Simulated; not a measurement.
# Hg2IP, PBE: a self-consistent calculation at fixed positions

Program: an electronic-structure code (development build), plane waves with its own PAW datasets. The cell is a known structure type with other elements put in, then strained and with its atoms displaced. It was generated, and needn't be a real material.

## Input

Lengths are in Å, energies in eV and positions fractional. Keys for the starting density, mixing and convergence are left out.

```yaml
crystal:
  lattice:
    - [4.087532, -0.058445, -0.072598]
    - [-2.09438, 3.693068, 0.076432]
    - [-2.185227, 1.330035, 7.439012]
  atoms:
    - { symbol: Hg, position: [0.239208, 0.767965, 0.689347] }
    - { symbol: Hg, position: [0.762562, 0.246084, 0.303868] }
    - { symbol: I, position: [0.989203, 0.996418, 0.997152] }
    - { symbol: P, position: [0.510294, 0.504984, 0.501005] }
kpoints:
  mp_grid: { grid: [5, 5, 3], shift: [0.5, 0.5, 0.5] }
magnetization:
  spin_polarized: false
scf:
  occupations: { method: fermi_dirac }
  lower_state_search: "off"
hamiltonian:
  pseudopotentials: { kind: paw }
  xc: pbe
basis:
  ecutwfc: 420
```

## Result

- Free energy: -35894.9203 eV per cell, -8973.7301 eV per atom (its zero depends on the PAW datasets)
- Energy extrapolated to zero smearing: -35894.8909 eV per cell
- Valence electrons: 62
- k-points at the start of the run: 38
- Spin: not polarised

Electrons near each atom are the smooth valence density's integral over a sphere (radii in Å: Hg 1.40, I 1.40, P 1.39). The spheres may overlap, only waves up to 11 Å⁻¹ are summed, and the values aren't ionic charges.

| Atom | Electrons |
|---|---|
| Hg 1 | 18.47 |
| Hg 2 | 18.46 |
| I 3 | 15.03 |
| P 4 | 4.20 |

Long-wave Fourier components of the smooth valence density, as its integral over the cell times exp(-iG·r), in electrons:

| h k l | d, Å | Re | Im |
|---|---|---|---|
| 0 0 1 | 7.385 | -1.70 | 0.03 |
| 0 0 2 | 3.692 | -7.34 | -0.53 |
| 0 1 0 | 3.601 | 11.1 | 0.25 |
| 1 -1 -1 | 3.586 | 15.3 | 0.48 |
| 0 1 1 | 3.499 | -13.0 | 0.98 |
| 1 0 0 | 3.472 | 11.1 | 0.91 |
| 1 -1 0 | 3.392 | -13.8 | -0.61 |
| 1 0 -1 | 3.379 | -12.9 | 1.13 |
| 1 -1 -2 | 3.082 | 33.5 | -0.02 |
| 0 1 -1 | 3.026 | 34.7 | -1.49 |
| 1 0 1 | 2.949 | 33.9 | 1.09 |
| 0 1 2 | 2.852 | 22.7 | 0.61 |
| 1 0 -2 | 2.786 | 22.1 | -0.30 |
| 1 -1 1 | 2.745 | 19.1 | 1.31 |

This state isn't known to be the ground state.
